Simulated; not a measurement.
# C8H4N2, r2SCAN: a self-consistent calculation at fixed positions

Program: an electronic-structure code (development build), plane waves with its own PAW datasets. The cell is strained, with displaced atoms. It was generated, and needn't be a real material.

## Input

Lengths are in Å, energies in eV and positions fractional. Keys for the starting density, mixing and convergence are left out.

```yaml
crystal:
  lattice:
    - [3.791159, 0.084253, 0.00419]
    - [-0.736663, 6.352594, 0.189947]
    - [-0.415257, -2.870438, 6.663259]
  atoms:
    - { symbol: C, position: [0.382076, 0.39725, 0.304287] }
    - { symbol: C, position: [0.597982, 0.601081, 0.709667] }
    - { symbol: C, position: [0.241977, 0.307247, 0.094988] }
    - { symbol: C, position: [0.7612, 0.678207, 0.913545] }
    - { symbol: C, position: [0.376314, 0.619433, 0.405264] }
    - { symbol: C, position: [0.620849, 0.348908, 0.591426] }
    - { symbol: H, position: [0.231319, 0.721738, 0.325688] }
    - { symbol: H, position: [0.727555, 0.237374, 0.657363] }
    - { symbol: C, position: [0.5213, 0.727334, 0.617276] }
    - { symbol: C, position: [0.51632, 0.238978, 0.369125] }
    - { symbol: H, position: [0.484181, 0.921892, 0.702058] }
    - { symbol: H, position: [0.491421, 0.084211, 0.292349] }
    - { symbol: "N", position: [0.134354, 0.229678, 0.905627] }
    - { symbol: "N", position: [0.843913, 0.783214, 0.100588] }
kpoints:
  mp_grid: { grid: [5, 3, 3], shift: [0.5, 0.0, 0.5] }
magnetization:
  spin_polarized: false
scf:
  occupations: { method: cold, width: 0.1657 }
  lower_state_search: "off"
hamiltonian:
  pseudopotentials: { kind: paw }
  xc: r2scan
total_charge: 2
basis:
  ecutwfc: 500
```

## Result

- Free energy: -2838.8416 eV per cell, -202.7744 eV per atom (its zero depends on the PAW datasets)
- Energy extrapolated to zero smearing: -2838.8403 eV per cell
- Valence electrons: 44
- k-points at the start of the run: 23
- Spin: not polarised

Electrons near each atom are the smooth valence density's integral over a sphere (radii in Å: C 1.06, H 0.66, N 1.02). The spheres may overlap, only waves up to 11 Å⁻¹ are summed, and the values aren't ionic charges.

| Atom | Electrons |
|---|---|
| C 1 | 4.80 |
| C 2 | 4.72 |
| C 3 | 4.27 |
| C 4 | 4.34 |
| C 5 | 4.38 |
| C 6 | 4.08 |
| H 7 | 0.75 |
| H 8 | 0.85 |
| C 9 | 4.61 |
| C 10 | 4.55 |
| H 11 | 0.71 |
| H 12 | 1.06 |
| N 13 | 4.77 |
| N 14 | 4.83 |

Long-wave Fourier components of the smooth valence density, as its integral over the cell times exp(-iG·r), in electrons:

| h k l | d, Å | Re | Im |
|---|---|---|---|
| 0 0 1 | 6.746 | -0.79 | -0.54 |
| 0 1 0 | 5.926 | -9.67 | -0.67 |
| 0 1 -1 | 5.582 | 7.26 | 0.65 |
| 0 1 1 | 3.813 | 0.83 | -0.08 |
| 1 0 0 | 3.755 | -9.99 | 0.55 |
| 0 1 -2 | 3.543 | -4.65 | 0.67 |
| 1 0 -1 | 3.439 | 17.6 | 0.02 |
| 0 0 2 | 3.373 | 0.56 | 0.12 |
| 1 -1 0 | 3.367 | 13.1 | 0.63 |
| 0 2 -1 | 3.175 | -7.85 | 0.95 |
| 1 -1 1 | 3.160 | 5.95 | 0.28 |
| 1 0 1 | 3.143 | 6.26 | 0.04 |
| 1 1 -1 | 3.073 | -23.5 | -1.47 |
| 1 1 0 | 3.006 | -2.59 | 0.58 |

This state isn't known to be the ground state.
